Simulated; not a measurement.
# LiPb, a composed functional: a self-consistent calculation at fixed positions

Program: an electronic-structure code (development build), plane waves with its own PAW datasets. The cell is a crystal's, with a point defect. It was generated, and needn't be a real material.

## Input

Lengths are in Å, energies in eV and positions fractional. Keys for the starting density, mixing and convergence are left out.

```yaml
crystal:
  lattice:
    - [3.533757, 0.000831, 0.002931]
    - [0.000831, 3.530845, -0.001191]
    - [0.002931, -0.001191, 3.527894]
  atoms:
    - { symbol: Li, position: [0.960214, 0.008934, 0.041374] }
    - { symbol: Pb, position: [0.528329, 0.444999, 0.505303] }
kpoints:
  mp_grid: { grid: [5, 5, 5], shift: [0.5, 0.0, 0.5] }
magnetization:
  spin_polarized: false
scf:
  occupations: { method: gaussian, width: 0.0366 }
  lower_state_search: "off"
hamiltonian:
  pseudopotentials: { kind: paw }
  xc: { exchange: r2scan, correlation: pbesol }
basis:
  ecutwfc: 500
```

## Result

- Free energy: -12141.4616 eV per cell, -6070.7308 eV per atom (its zero depends on the PAW datasets)
- Energy extrapolated to zero smearing: -12141.4612 eV per cell
- Valence electrons: 17
- k-points at the start of the run: 63
- Spin: not polarised

Electrons near each atom are the smooth valence density's integral over a sphere (radii in Å: Li 1.40, Pb 1.40). The spheres may overlap, only waves up to 11 Å⁻¹ are summed, and the values aren't ionic charges.

| Atom | Electrons |
|---|---|
| Li 1 | 2.64 |
| Pb 2 | 12.06 |

Long-wave Fourier components of the smooth valence density, as its integral over the cell times exp(-iG·r), in electrons:

| h k l | d, Å | Re | Im |
|---|---|---|---|
| 1 0 0 | 3.534 | -6.68 | 2.06 |
| 0 1 0 | 3.531 | -6.26 | -3.10 |
| 0 0 1 | 3.528 | -6.81 | -0.23 |
| 1 0 1 | 2.499 | 7.52 | -1.27 |
| 1 1 0 | 2.498 | 7.52 | 1.32 |
| 1 -1 0 | 2.497 | 6.74 | -2.48 |
| 0 1 -1 | 2.497 | 7.17 | 2.54 |
| 0 1 1 | 2.495 | 7.24 | 1.32 |
| 1 0 -1 | 2.495 | 7.32 | -0.04 |
| 1 -1 1 | 2.040 | -2.24 | 2.39 |
| 1 1 1 | 2.039 | -2.86 | -0.69 |
| 1 1 -1 | 2.038 | -2.94 | -0.22 |
| 1 -1 -1 | 2.037 | -2.59 | 2.86 |
| 2 0 0 | 1.767 | 4.39 | -0.52 |

This state isn't known to be the ground state.
